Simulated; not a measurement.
# Tl4Pb2Hf2S8, r2SCAN: a self-consistent calculation at fixed positions

Program: an electronic-structure code (development build), plane waves with its own PAW datasets. The cell is strained, with displaced atoms. It was generated, and needn't be a real material.

## Input

Lengths are in Å, energies in eV and positions fractional. Keys for the starting density, mixing and convergence are left out.

```yaml
crystal:
  lattice:
    - [-0.107643, 7.982979, -0.061105]
    - [7.621885, -4.092711, 0.016108]
    - [2.178097, 0.018084, -6.357317]
  atoms:
    - { symbol: Tl, position: [0.586523, 0.482999, 0.786192] }
    - { symbol: Tl, position: [0.139984, 0.518124, 0.70841] }
    - { symbol: Tl, position: [0.345761, 0.46715, 0.225676] }
    - { symbol: Tl, position: [0.879601, 0.514001, 0.216556] }
    - { symbol: Pb, position: [0.614707, 0.021142, 0.751487] }
    - { symbol: Pb, position: [0.37655, 0.994546, 0.227409] }
    - { symbol: Hf, position: [0.139478, 0.005414, 0.757614] }
    - { symbol: Hf, position: [0.925435, 0.014881, 0.251861] }
    - { symbol: S, position: [0.196979, 0.167874, 0.030899] }
    - { symbol: S, position: [0.006742, 0.817297, 0.491674] }
    - { symbol: S, position: [0.778989, 0.817451, 0.009826] }
    - { symbol: S, position: [0.029166, 0.203707, 0.509989] }
    - { symbol: S, position: [0.460411, 0.225481, 0.533248] }
    - { symbol: S, position: [0.248555, 0.765783, 0.950355] }
    - { symbol: S, position: [0.566039, 0.800631, 0.462344] }
    - { symbol: S, position: [0.803896, 0.197755, 0.021203] }
kpoints:
  mp_grid: { grid: [3, 3, 3], shift: [0.5, 0.5, 0.0] }
magnetization:
  spin_polarized: false
scf:
  occupations: { method: fermi_dirac }
  lower_state_search: "off"
hamiltonian:
  pseudopotentials: { kind: paw }
  xc: r2scan
basis:
  ecutwfc: 500
```

## Result

- Free energy: -108402.2811 eV per cell, -6775.1426 eV per atom (its zero depends on the PAW datasets)
- Energy extrapolated to zero smearing: -108402.2807 eV per cell
- Valence electrons: 180
- k-points at the start of the run: 14
- Spin: not polarised

Electrons near each atom are the smooth valence density's integral over a sphere (radii in Å: Tl 1.40, Pb 1.40, Hf 1.40, S 1.32). The spheres may overlap, only waves up to 11 Å⁻¹ are summed, and the values aren't ionic charges.

| Atom | Electrons |
|---|---|
| Tl 1 | 11.19 |
| Tl 2 | 11.21 |
| Tl 3 | 11.25 |
| Tl 4 | 11.19 |
| Pb 5 | 11.97 |
| Pb 6 | 11.91 |
| Hf 7 | 23.88 |
| Hf 8 | 24.35 |
| S 9 | 5.77 |
| S 10 | 5.50 |
| S 11 | 5.37 |
| S 12 | 5.48 |
| S 13 | 5.41 |
| S 14 | 5.39 |
| S 15 | 5.30 |
| S 16 | 5.42 |

Long-wave Fourier components of the smooth valence density, as its integral over the cell times exp(-iG·r), in electrons:

| h k l | d, Å | Re | Im |
|---|---|---|---|
| 0 1 0 | 7.152 | 39.8 | -5.35 |
| 1 -1 0 | 7.061 | 24.6 | -3.21 |
| 1 0 0 | 6.881 | 22.7 | -12.6 |
| 0 0 1 | 6.353 | 6.03 | -0.76 |
| 0 1 1 | 5.776 | -0.96 | -0.61 |
| 1 0 1 | 5.121 | 14.9 | -8.16 |
| 1 -1 -1 | 5.113 | -16.6 | 4.27 |
| 1 -1 1 | 4.410 | 14.3 | -9.31 |
| 1 0 -1 | 4.316 | -15.2 | 11.4 |
| 1 -2 0 | 4.149 | 15.8 | 0.97 |
| 0 1 -1 | 4.128 | 0.55 | 0.54 |
| 1 1 0 | 4.040 | 18.2 | -2.79 |
| 1 -2 -1 | 4.018 | -22.3 | 3.92 |
| 2 -1 0 | 3.990 | 6.51 | -1.40 |

This state isn't known to be the ground state.
